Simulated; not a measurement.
# Te2La2S, a composed functional: a self-consistent calculation at fixed positions

Program: an electronic-structure code (development build), plane waves with its own PAW datasets. The cell is a known structure type with other elements put in, at an estimated volume. It was generated, and needn't be a real material.

## Input

Lengths are in Å, energies in eV and positions fractional. Keys for the starting density, mixing and convergence are left out.

```yaml
crystal:
  lattice:
    - [4.626055, 0.0, 0.0]
    - [-2.313028, 4.006285, 0.0]
    - [0.0, 0.0, 7.927932]
  atoms:
    - { symbol: Te, position: [0.6667, 0.3333, 0.6287] }
    - { symbol: Te, position: [0.3333, 0.6667, 0.3713] }
    - { symbol: La, position: [0.66667, 0.33333, 0.27929] }
    - { symbol: La, position: [0.33333, 0.66667, 0.72071] }
    - { symbol: S, position: [0.0, 0.0, 0.0] }
kpoints:
  mp_grid: { grid: [5, 5, 3], shift: [0.0, 0.0, 0.0] }
magnetization:
  spin_polarized: false
scf:
  occupations: { method: fermi_dirac }
  lower_state_search: "off"
hamiltonian:
  pseudopotentials: { kind: paw }
  xc: { exchange: rpw86, correlation: lda }
basis:
  ecutwfc: 420
```

## Result

- Free energy: -27860.4297 eV per cell, -5572.0859 eV per atom (its zero depends on the PAW datasets)
- Energy extrapolated to zero smearing: -27860.4293 eV per cell
- Valence electrons: 60
- k-points at the start of the run: 24
- Spin: not polarised

Electrons near each atom are the smooth valence density's integral over a sphere (radii in Å: Te 1.40, La 1.40, S 1.32). The spheres may overlap, only waves up to 11 Å⁻¹ are summed, and the values aren't ionic charges.

| Atom | Electrons |
|---|---|
| Te 1 | 14.72 |
| Te 2 | 14.72 |
| La 3 | 8.49 |
| La 4 | 8.49 |
| S 5 | 5.23 |

Long-wave Fourier components of the smooth valence density, as its integral over the cell times exp(-iG·r), in electrons:

| h k l | d, Å | Re | Im |
|---|---|---|---|
| 0 0 1 | 7.928 | -18.1 | 0.00 |
| 0 1 0 | 4.006 | -13.7 | 0.00 |
| 1 0 0 | 4.006 | -13.7 | 0.00 |
| 1 -1 0 | 4.006 | -13.8 | 0.00 |
| 0 0 2 | 3.964 | -8.09 | 0.00 |
| 0 1 1 | 3.576 | 16.9 | 0.00 |
| 0 1 -1 | 3.576 | 7.33 | 0.00 |
| 1 0 1 | 3.576 | 7.33 | 0.00 |
| 1 0 -1 | 3.576 | 16.9 | 0.00 |
| 1 -1 1 | 3.576 | 16.9 | 0.00 |
| 1 -1 -1 | 3.576 | 7.34 | 0.00 |
| 0 1 2 | 2.818 | -7.00 | 0.00 |
| 0 1 -2 | 2.818 | 19.4 | 0.00 |
| 1 0 2 | 2.818 | 19.4 | 0.00 |

This state isn't known to be the ground state.
